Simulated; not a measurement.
# Dy4In2B4, PBE: a self-consistent calculation at fixed positions

Program: an electronic-structure code (development build), plane waves with its own PAW datasets. The cell is a known structure type with other elements put in, at an estimated volume. It was generated, and needn't be a real material.

## Input

Lengths are in Å, energies in eV and positions fractional. Keys for the starting density, mixing and convergence are left out.

```yaml
crystal:
  lattice:
    - [6.78591486, 0.0, 0.0]
    - [0.0, 6.78591486, 0.0]
    - [0.0, 0.0, 3.87785178]
  atoms:
    - { symbol: Dy, position: [0.17813, 0.67813, 0.5], spin: 5.0 }
    - { symbol: Dy, position: [0.32187, 0.17813, 0.5], spin: 5.0 }
    - { symbol: Dy, position: [0.82187, 0.32187, 0.5], spin: 5.0 }
    - { symbol: Dy, position: [0.67813, 0.82187, 0.5], spin: 5.0 }
    - { symbol: In, position: [0.0, 0.0, 0.0], spin: 0.0 }
    - { symbol: In, position: [0.5, 0.5, 0.0], spin: 0.0 }
    - { symbol: B, position: [0.37847, 0.87847, 0.0], spin: 0.0 }
    - { symbol: B, position: [0.12153, 0.37847, 0.0], spin: 0.0 }
    - { symbol: B, position: [0.62153, 0.12153, 0.0], spin: 0.0 }
    - { symbol: B, position: [0.87847, 0.62153, 0.0], spin: 0.0 }
kpoints:
  mp_grid: { grid: [3, 3, 5], shift: [0.5, 0.5, 0.0] }
magnetization:
  spin_polarized: true
scf:
  occupations: { method: fermi_dirac, width: 0.1119 }
hamiltonian:
  pseudopotentials: { kind: paw }
  xc: pbe
basis:
  ecutwfc: 420
```

## Result

- Free energy: -54241.4204 eV per cell, -5424.1420 eV per atom (its zero depends on the PAW datasets)
- Energy extrapolated to zero smearing: -54241.0051 eV per cell
- Valence electrons: 118
- k-points at the start of the run: 23 (the crystal's symmetry wasn't imposed)
- Spin: collinear
- Total spin moment of the cell: about 19.5 μB

Electrons near each atom are the smooth valence density's integral over a sphere (radii in Å: Dy 1.40, In 1.40, B 1.15). The spheres may overlap, only waves up to 11 Å⁻¹ are summed, and the values aren't ionic charges. The spin moments are the program's own, from other spheres that don't overlap.

| Atom | Electrons | Spin moment, μB |
|---|---|---|
| Dy 1 | 17.85 | 4.79 |
| Dy 2 | 17.85 | 4.79 |
| Dy 3 | 17.85 | 4.79 |
| Dy 4 | 17.85 | 4.79 |
| In 5 | 11.61 | -0.01 |
| In 6 | 11.61 | -0.01 |
| B 7 | 2.48 | -0.01 |
| B 8 | 2.48 | -0.01 |
| B 9 | 2.48 | -0.01 |
| B 10 | 2.48 | -0.01 |

Long-wave Fourier components of the smooth valence density, as its integral over the cell times exp(-iG·r), in electrons:

| h k l | d, Å | Re | Im |
|---|---|---|---|
| 1 1 0 | 4.798 | 3.39 | 0.00 |
| 1 -1 0 | 4.798 | 3.39 | 0.00 |
| 0 0 1 | 3.878 | -33.1 | 0.00 |
| 0 2 0 | 3.393 | -16.8 | 0.00 |
| 2 0 0 | 3.393 | -16.8 | 0.00 |
| 1 2 0 | 3.035 | -31.7 | 0.00 |
| 1 -2 0 | 3.035 | 31.7 | 0.00 |
| 2 1 0 | 3.035 | 31.7 | 0.00 |
| 2 -1 0 | 3.035 | -31.7 | 0.00 |
| 1 1 1 | 3.016 | 22.0 | 0.00 |
| 1 1 -1 | 3.016 | 22.0 | 0.00 |
| 1 -1 1 | 3.016 | 22.0 | 0.00 |
| 1 -1 -1 | 3.016 | 22.0 | 0.00 |
| 0 2 1 | 2.554 | 40.3 | 0.00 |

This state isn't known to be the ground state. An open f shell has many self-consistent states, and a run often ends in a higher one.
